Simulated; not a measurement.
# KNi2In9, RPBE: a self-consistent calculation at fixed positions

Program: an electronic-structure code (development build), plane waves with its own PAW datasets. The cell is a known structure type with other elements put in, at an estimated volume. It was generated, and needn't be a real material.

## Input

Lengths are in Å, energies in eV and positions fractional. Keys for the starting density, mixing and convergence are left out.

```yaml
crystal:
  lattice:
    - [4.452815, 7.712499, 0.0]
    - [-4.452815, 7.712499, 0.0]
    - [0.0, 0.0, 4.291396]
  atoms:
    - { symbol: K, position: [0.0, 0.0, 0.0] }
    - { symbol: Ni, position: [0.3333, 0.3334, 0.0] }
    - { symbol: Ni, position: [0.6666, 0.6667, 0.0] }
    - { symbol: In, position: [0.2084, 0.20839, 0.5] }
    - { symbol: In, position: [0.79161, 0.41679, 0.5] }
    - { symbol: In, position: [0.58321, 0.2084, 0.5] }
    - { symbol: In, position: [0.7916, 0.79161, 0.5] }
    - { symbol: In, position: [0.20839, 0.58321, 0.5] }
    - { symbol: In, position: [0.41679, 0.7916, 0.5] }
    - { symbol: In, position: [0.0, 0.5, 0.0] }
    - { symbol: In, position: [0.5, 0.5, 0.0] }
    - { symbol: In, position: [0.5, 0.0, 0.0] }
kpoints:
  mp_grid: { grid: [3, 3, 4], shift: [0.0, 0.0, 0.5] }
magnetization:
  spin_polarized: false
scf:
  occupations: { method: fermi_dirac }
  lower_state_search: "off"
hamiltonian:
  pseudopotentials: { kind: paw }
  xc: rpbe
basis:
  ecutwfc: 420
```

## Result

- Free energy: -63689.2551 eV per cell, -5307.4379 eV per atom (its zero depends on the PAW datasets)
- Energy extrapolated to zero smearing: -63689.1720 eV per cell
- Valence electrons: 162
- k-points at the start of the run: 8
- Spin: not polarised

Electrons near each atom are the smooth valence density's integral over a sphere (radii in Å: K 1.40, Ni 1.38, In 1.40). The spheres may overlap, only waves up to 11 Å⁻¹ are summed, and the values aren't ionic charges.

| Atom | Electrons |
|---|---|
| K 1 | 7.82 |
| Ni 2 | 17.63 |
| Ni 3 | 17.63 |
| In 4 | 11.42 |
| In 5 | 11.42 |
| In 6 | 11.42 |
| In 7 | 11.42 |
| In 8 | 11.42 |
| In 9 | 11.42 |
| In 10 | 11.54 |
| In 11 | 11.54 |
| In 12 | 11.54 |

Long-wave Fourier components of the smooth valence density, as its integral over the cell times exp(-iG·r), in electrons:

| h k l | d, Å | Re | Im |
|---|---|---|---|
| 0 1 0 | 7.713 | -29.2 | 0.01 |
| 1 0 0 | 7.713 | -29.2 | -0.01 |
| 1 1 0 | 7.713 | -29.2 | 0.00 |
| 1 -1 0 | 4.453 | 20.0 | 0.02 |
| 1 2 0 | 4.453 | 20.0 | -0.01 |
| 2 1 0 | 4.453 | 20.0 | 0.01 |
| 0 0 1 | 4.291 | 8.52 | 0.00 |
| 0 2 0 | 3.856 | -4.24 | 0.01 |
| 2 0 0 | 3.856 | -4.24 | -0.01 |
| 2 2 0 | 3.856 | -4.26 | 0.00 |
| 0 1 1 | 3.750 | -11.8 | 0.00 |
| 0 1 -1 | 3.750 | -11.8 | 0.00 |
| 1 0 1 | 3.750 | -11.8 | 0.00 |
| 1 0 -1 | 3.750 | -11.8 | 0.00 |

This state isn't known to be the ground state.
